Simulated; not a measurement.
# Ni2O2, r2SCAN +U: a self-consistent calculation at fixed positions

Program: an electronic-structure code (development build), plane waves with its own PAW datasets. The cell is a known structure type with other elements put in, at an estimated volume. It was generated, and needn't be a real material.

## Input

Lengths are in Å, energies in eV and positions fractional. Keys for the starting density, mixing and convergence are left out.

```yaml
crystal:
  lattice:
    - [4.12809718, 2.06404859, 2.06404859]
    - [2.06404859, 4.12809718, 2.06404859]
    - [2.06404859, 2.06404859, 4.12809718]
  atoms:
    - { symbol: Ni, position: [0.0, 0.0, 0.0], spin: 2.0 }
    - { symbol: Ni, position: [0.5, 0.5, 0.5], spin: -2.0 }
    - { symbol: O, position: [0.25, 0.25, 0.25] }
    - { symbol: O, position: [0.75, 0.75, 0.75] }
kpoints:
  mp_grid: { grid: [7, 7, 7], shift: [0.0, 0.0, 0.0] }
magnetization:
  spin_polarized: true
scf:
  occupations: { method: fermi_dirac }
hamiltonian:
  pseudopotentials: { kind: paw }
  xc: r2scan
  hubbard:
    projectors: all-electron-ortho-atomic
    sites: [{ species: Ni, l: d, u_eff: 4.68 }]
basis:
  ecutwfc: 500
```

## Result

- Free energy: -12825.7666 eV per cell, -3206.4416 eV per atom (its zero depends on the PAW datasets)
- Energy extrapolated to zero smearing: -12825.7666 eV per cell
- Valence electrons: 48
- k-points at the start of the run: 44
- Spin: collinear
- Total spin moment of the cell: about 0.0 μB

Electrons near each atom are the smooth valence density's integral over a sphere (radii in Å: Ni 1.38, O 0.95). The spheres may overlap, only waves up to 11 Å⁻¹ are summed, and the values aren't ionic charges. The spin moments are the program's own, from other spheres that don't overlap.

| Atom | Electrons | Spin moment, μB |
|---|---|---|
| Ni 1 | 17.80 | 1.70 |
| Ni 2 | 17.80 | -1.70 |
| O 3 | 5.81 | 0.00 |
| O 4 | 5.81 | 0.00 |

Long-wave Fourier components of the smooth valence density, as its integral over the cell times exp(-iG·r), in electrons:

| h k l | d, Å | Re | Im |
|---|---|---|---|
| 2 2 2 | 2.383 | 16.3 | 0.00 |
| 0 1 1 | 2.383 | 16.3 | 0.00 |
| 1 0 1 | 2.383 | 16.3 | 0.00 |
| 1 1 0 | 2.383 | 16.3 | 0.00 |
| 1 1 2 | 2.064 | 27.9 | 0.00 |
| 1 2 1 | 2.064 | 27.9 | 0.00 |
| 2 1 1 | 2.064 | 27.9 | 0.00 |
| 3 3 2 | 1.460 | 18.6 | 0.00 |
| 2 3 3 | 1.460 | 18.6 | 0.00 |
| 3 2 3 | 1.460 | 18.6 | 0.00 |
| 0 1 -1 | 1.460 | 18.6 | 0.00 |
| 1 0 -1 | 1.460 | 18.6 | 0.00 |
| 1 -1 0 | 1.460 | 18.6 | 0.00 |
| 3 4 3 | 1.245 | 9.88 | 0.00 |

This state isn't known to be the ground state.
